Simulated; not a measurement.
# La2Ni2O6, PBE +U: a self-consistent calculation at fixed positions

Program: an electronic-structure code (development build), plane waves with its own PAW datasets. The cell matches entry 1000308 of the Crystallography Open Database, at 1.022 times its volume per atom.

## Input

Lengths are in Å, energies in eV and positions fractional. Keys for the starting density, mixing and convergence are left out.

```yaml
crystal:
  lattice:
    - [2.74650567, 1.58569594, 4.39877045]
    - [-2.74650567, 1.58569594, 4.39877045]
    - [0.0, -3.17139189, 4.39877045]
  atoms:
    - { symbol: La, position: [0.25, 0.25, 0.25] }
    - { symbol: La, position: [0.75, 0.75, 0.75] }
    - { symbol: Ni, position: [0.0, 0.0, 0.0], spin: 2.0 }
    - { symbol: Ni, position: [0.5, 0.5, 0.5], spin: 2.0 }
    - { symbol: O, position: [0.7968, 0.7032, 0.25] }
    - { symbol: O, position: [0.25, 0.7968, 0.7032] }
    - { symbol: O, position: [0.7032, 0.25, 0.7968] }
    - { symbol: O, position: [0.2032, 0.2968, 0.75] }
    - { symbol: O, position: [0.75, 0.2032, 0.2968] }
    - { symbol: O, position: [0.2968, 0.75, 0.2032] }
kpoints:
  mp_grid: { grid: [4, 4, 4], shift: [0.0, 0.0, 0.0] }
magnetization:
  spin_polarized: true
scf:
  occupations: { method: gaussian, width: 0.0532 }
hamiltonian:
  pseudopotentials: { kind: paw }
  xc: pbe
  hubbard:
    projectors: all-electron-ortho-atomic
    sites: [{ species: Ni, l: d, u: 2.6, j: 0.69 }]
basis:
  ecutwfc: 420
```

## Result

- Free energy: -27589.2715 eV per cell, -2758.9272 eV per atom (its zero depends on the PAW datasets)
- Energy extrapolated to zero smearing: -27589.2681 eV per cell
- Valence electrons: 94
- k-points at the start of the run: 13
- Spin: collinear
- Total spin moment of the cell: about 2.0 μB

Electrons near each atom are the smooth valence density's integral over a sphere (radii in Å: La 1.40, Ni 1.38, O 0.95). The spheres may overlap, only waves up to 11 Å⁻¹ are summed, and the values aren't ionic charges. The spin moments are the program's own, from other spheres that don't overlap.

| Atom | Electrons | Spin moment, μB |
|---|---|---|
| La 1 | 8.14 | 0.00 |
| La 2 | 8.14 | 0.00 |
| Ni 3 | 18.47 | 1.02 |
| Ni 4 | 18.47 | 1.02 |
| O 5 | 5.67 | -0.02 |
| O 6 | 5.67 | -0.02 |
| O 7 | 5.67 | -0.02 |
| O 8 | 5.67 | -0.02 |
| O 9 | 5.67 | -0.02 |
| O 10 | 5.67 | -0.02 |

Long-wave Fourier components of the smooth valence density, as its integral over the cell times exp(-iG·r), in electrons:

| h k l | d, Å | Re | Im |
|---|---|---|---|
| 1 0 1 | 3.859 | 27.5 | 0.00 |
| 1 1 0 | 3.859 | 27.5 | 0.00 |
| 0 1 1 | 3.859 | 27.5 | 0.00 |
| 0 1 -1 | 2.747 | 23.3 | 0.00 |
| 1 0 -1 | 2.747 | 23.3 | 0.00 |
| 1 -1 0 | 2.747 | 23.3 | 0.00 |
| 1 2 1 | 2.711 | 24.5 | 0.00 |
| 2 1 1 | 2.711 | 24.5 | 0.00 |
| 1 1 2 | 2.711 | 24.5 | 0.00 |
| 0 2 1 | 2.330 | -8.32 | 0.00 |
| 1 2 0 | 2.330 | 8.32 | 0.00 |
| 2 1 0 | 2.330 | -8.32 | 0.00 |
| 0 1 2 | 2.330 | 8.32 | 0.00 |
| 1 0 2 | 2.330 | -8.32 | 0.00 |

This state isn't known to be the ground state.
